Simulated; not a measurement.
# O7H4P2Cs2, r2SCAN: a self-consistent calculation at fixed positions

Program: an electronic-structure code (development build), plane waves with its own PAW datasets. The cell is a crystal's, with a point defect. It was generated, and needn't be a real material.

## Input

Lengths are in Å, energies in eV and positions fractional. Keys for the starting density, mixing and convergence are left out.

```yaml
crystal:
  lattice:
    - [8.046094, -0.031861, -0.124241]
    - [-0.025704, 6.540713, -0.01872]
    - [-1.584361, -0.007648, 4.728364]
  atoms:
    - { symbol: O, position: [0.32543, 0.751041, 0.852563] }
    - { symbol: O, position: [0.68268, 0.253052, 0.161147] }
    - { symbol: H, position: [0.353173, 0.748526, 0.206646] }
    - { symbol: H, position: [0.658171, 0.255565, 0.812515] }
    - { symbol: P, position: [0.237036, 0.746955, 0.52601] }
    - { symbol: P, position: [0.761843, 0.248231, 0.463866] }
    - { symbol: O, position: [0.394645, 0.759121, 0.395494] }
    - { symbol: O, position: [0.615462, 0.250371, 0.623675] }
    - { symbol: H, position: [0.000801, 0.497422, 0.496711] }
    - { symbol: H, position: [0.998876, 0.994481, 0.491391] }
    - { symbol: O, position: [0.875251, 0.055204, 0.583349] }
    - { symbol: O, position: [0.880849, 0.447447, 0.590887] }
    - { symbol: O, position: [0.127247, 0.943805, 0.422757] }
    - { symbol: Cs, position: [0.263238, 0.252567, 0.037812] }
    - { symbol: Cs, position: [0.731483, 0.764932, 0.958592] }
kpoints:
  mp_grid: { grid: [3, 3, 4], shift: [0.0, 0.0, 0.0] }
magnetization:
  spin_polarized: true
scf:
  occupations: { method: fermi_dirac }
hamiltonian:
  pseudopotentials: { kind: paw }
  xc: r2scan
total_charge: 1
basis:
  ecutwfc: 500
```

## Result

- Free energy: -16943.7600 eV per cell, -1129.5840 eV per atom (its zero depends on the PAW datasets)
- Energy extrapolated to zero smearing: -16943.7598 eV per cell
- Valence electrons: 73
- k-points at the start of the run: 19
- Spin: collinear
- Total spin moment of the cell: about 1.0 μB

Electrons near each atom are the smooth valence density's integral over a sphere (radii in Å: O 0.95, H 0.66, P 1.39, Cs 1.40). The spheres may overlap, only waves up to 11 Å⁻¹ are summed, and the values aren't ionic charges. The spin moments are the program's own, from other spheres that don't overlap.

| Atom | Electrons | Spin moment, μB |
|---|---|---|
| O 1 | 5.81 | 0.16 |
| O 2 | 6.00 | 0.00 |
| H 3 | 1.27 | 0.00 |
| H 4 | 1.28 | 0.00 |
| P 5 | 7.74 | 0.07 |
| P 6 | 9.43 | 0.00 |
| O 7 | 6.05 | 0.03 |
| O 8 | 6.06 | 0.00 |
| H 9 | 0.56 | 0.00 |
| H 10 | 0.69 | 0.00 |
| O 11 | 5.90 | 0.00 |
| O 12 | 5.81 | 0.03 |
| O 13 | 5.89 | 0.09 |
| Cs 14 | 6.65 | 0.01 |
| Cs 15 | 6.66 | 0.00 |

Long-wave Fourier components of the smooth valence density, as its integral over the cell times exp(-iG·r), in electrons:

| h k l | d, Å | Re | Im |
|---|---|---|---|
| 1 0 0 | 7.590 | -1.71 | 4.43 |
| 0 1 0 | 6.540 | 6.15 | -1.84 |
| 1 -1 0 | 4.978 | -13.4 | -1.25 |
| 1 1 0 | 4.932 | 20.0 | -5.04 |
| 1 0 -1 | 4.770 | -4.77 | -5.09 |
| 0 0 1 | 4.703 | -12.0 | 3.27 |
| 1 1 -1 | 3.854 | -16.5 | 5.46 |
| 1 -1 -1 | 3.854 | 14.5 | 4.52 |
| 0 1 -1 | 3.829 | -3.11 | 3.51 |
| 0 1 1 | 3.808 | -5.42 | -1.37 |
| 2 0 0 | 3.795 | -16.6 | 4.91 |
| 2 0 -1 | 3.594 | -4.09 | -4.68 |
| 1 0 1 | 3.510 | -12.0 | -0.98 |
| 2 -1 0 | 3.296 | 10.4 | -4.97 |

This state isn't known to be the ground state.
